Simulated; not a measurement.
# TiCs2Cl6, a composed functional: a self-consistent calculation at fixed positions

Program: an electronic-structure code (development build), plane waves with its own PAW datasets. The cell is strained, with displaced atoms. It was generated, and needn't be a real material.

## Input

Lengths are in Å, energies in eV and positions fractional. Keys for the starting density, mixing and convergence are left out.

```yaml
crystal:
  lattice:
    - [0.117042, 5.149182, 5.164113]
    - [5.086913, 0.028411, 5.252743]
    - [4.968887, 5.119787, 0.146437]
  atoms:
    - { symbol: Ti, position: [0.048738, 0.970421, 0.002384] }
    - { symbol: Cs, position: [0.27352, 0.242025, 0.292273] }
    - { symbol: Cs, position: [0.792218, 0.748656, 0.701517] }
    - { symbol: Cl, position: [0.762658, 0.241631, 0.221245] }
    - { symbol: Cl, position: [0.170914, 0.792941, 0.258377] }
    - { symbol: Cl, position: [0.221182, 0.746287, 0.810437] }
    - { symbol: Cl, position: [0.813629, 0.259401, 0.734505] }
    - { symbol: Cl, position: [0.221814, 0.233128, 0.799499] }
    - { symbol: Cl, position: [0.75261, 0.759195, 0.2394] }
kpoints:
  mp_grid: { grid: [2, 2, 2], shift: [0, 0, 0] }
magnetization:
  spin_polarized: false
scf:
  occupations: { method: fermi_dirac }
hamiltonian:
  pseudopotentials: { kind: paw }
  xc:
    exchange: pbe
    correlation: pbe
    exx: { coeff: 0.419, omega: 0.303 }
basis:
  ecutwfc: 420
```

## Result

The hybrid ran on the mesh above. Its free energy and density were then corrected to a 3×3×3 mesh, by adding the change that a PBE run showed between the two meshes.

- Free energy: -20355.7319 eV per cell, -2261.7480 eV per atom (its zero depends on the PAW datasets)
- Valence electrons: 72
- k-points at the start of the run: 8
- Spin: not polarised

Electrons near each atom are the smooth valence density's integral over a sphere (radii in Å: Ti 1.40, Cs 1.40, Cl 1.28). The spheres may overlap, only waves up to 11 Å⁻¹ are summed, and the values aren't ionic charges.

| Atom | Electrons |
|---|---|
| Ti 1 | 11.45 |
| Cs 2 | 6.71 |
| Cs 3 | 6.72 |
| Cl 4 | 6.27 |
| Cl 5 | 6.48 |
| Cl 6 | 6.36 |
| Cl 7 | 6.26 |
| Cl 8 | 6.30 |
| Cl 9 | 6.23 |

Long-wave Fourier components of the smooth valence density, as the integral over the cell of the density times exp(-iG·r), in electrons:

| h k l | d, Å | Re | Im |
|---|---|---|---|
| 1 1 1 | 5.970 | 17.6 | -1.92 |
| 0 1 0 | 5.927 | 12.5 | 1.40 |
| 1 0 0 | 5.787 | 18.0 | -2.27 |
| 0 0 1 | 5.744 | 10.9 | -0.88 |
| 1 1 0 | 5.131 | 8.37 | -0.52 |
| 1 0 1 | 5.120 | 9.61 | -2.61 |
| 0 1 1 | 4.965 | 9.32 | -0.84 |
| 1 2 1 | 3.654 | 6.99 | -3.17 |
| 2 1 1 | 3.645 | 8.35 | -6.32 |
| 0 1 -1 | 3.604 | 6.99 | 3.27 |
| 1 -1 0 | 3.566 | 7.73 | -6.86 |
| 1 1 2 | 3.563 | 7.07 | -1.94 |
| 1 0 -1 | 3.488 | 6.35 | -6.61 |
| 2 2 1 | 3.135 | 9.63 | -2.60 |

This state isn't known to be the ground state.
